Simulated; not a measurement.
# SnCs2Br6, PBE: a self-consistent calculation at fixed positions

Program: an electronic-structure code (development build), plane waves with its own PAW datasets. The cell is a known structure type with other elements put in, at an estimated volume. It was generated, and needn't be a real material.

## Input

Lengths are in Å, energies in eV and positions fractional. Keys for the starting density, mixing and convergence are left out.

```yaml
crystal:
  lattice:
    - [0.0, 5.297901, 5.297901]
    - [5.297901, 0.0, 5.297901]
    - [5.297901, 5.297901, 0.0]
  atoms:
    - { symbol: Sn, position: [0.0, 0.0, 0.0] }
    - { symbol: Cs, position: [0.25, 0.25, 0.25] }
    - { symbol: Cs, position: [0.75, 0.75, 0.75] }
    - { symbol: Br, position: [0.76, 0.24, 0.24] }
    - { symbol: Br, position: [0.24, 0.76, 0.24] }
    - { symbol: Br, position: [0.24, 0.76, 0.76] }
    - { symbol: Br, position: [0.76, 0.24, 0.76] }
    - { symbol: Br, position: [0.24, 0.24, 0.76] }
    - { symbol: Br, position: [0.76, 0.76, 0.24] }
kpoints:
  mp_grid: { grid: [3, 3, 3], shift: [0.0, 0.0, 0.0] }
magnetization:
  spin_polarized: false
scf:
  occupations: { method: fermi_dirac }
  lower_state_search: "off"
hamiltonian:
  pseudopotentials: { kind: paw }
  xc: pbe
basis:
  ecutwfc: 420
```

## Result

- Free energy: -34075.5842 eV per cell, -3786.1760 eV per atom (its zero depends on the PAW datasets)
- Energy extrapolated to zero smearing: -34075.5842 eV per cell
- Valence electrons: 74
- k-points at the start of the run: 4
- Spin: not polarised

Electrons near each atom are the smooth valence density's integral over a sphere (radii in Å: Sn 1.40, Cs 1.40, Br 1.40). The spheres may overlap, only waves up to 11 Å⁻¹ are summed, and the values aren't ionic charges.

| Atom | Electrons |
|---|---|
| Sn 1 | 12.36 |
| Cs 2 | 6.69 |
| Cs 3 | 6.69 |
| Br 4 | 6.13 |
| Br 5 | 6.13 |
| Br 6 | 6.13 |
| Br 7 | 6.13 |
| Br 8 | 6.13 |
| Br 9 | 6.13 |

Long-wave Fourier components of the smooth valence density, as its integral over the cell times exp(-iG·r), in electrons:

| h k l | d, Å | Re | Im |
|---|---|---|---|
| 0 1 0 | 6.117 | 14.0 | 0.00 |
| 1 0 0 | 6.117 | 14.0 | 0.00 |
| 1 1 1 | 6.117 | 14.0 | 0.00 |
| 0 0 1 | 6.117 | 14.0 | 0.00 |
| 0 1 1 | 5.298 | 9.78 | 0.00 |
| 1 0 1 | 5.298 | 9.78 | 0.00 |
| 1 1 0 | 5.298 | 9.78 | 0.00 |
| 1 2 1 | 3.746 | 10.1 | 0.00 |
| 2 1 1 | 3.746 | 10.1 | 0.00 |
| 0 1 -1 | 3.746 | 10.1 | 0.00 |
| 1 0 -1 | 3.746 | 10.1 | 0.00 |
| 1 1 2 | 3.746 | 10.1 | 0.00 |
| 1 -1 0 | 3.746 | 10.1 | 0.00 |
| 0 2 1 | 3.195 | 8.06 | 0.00 |

This state isn't known to be the ground state.
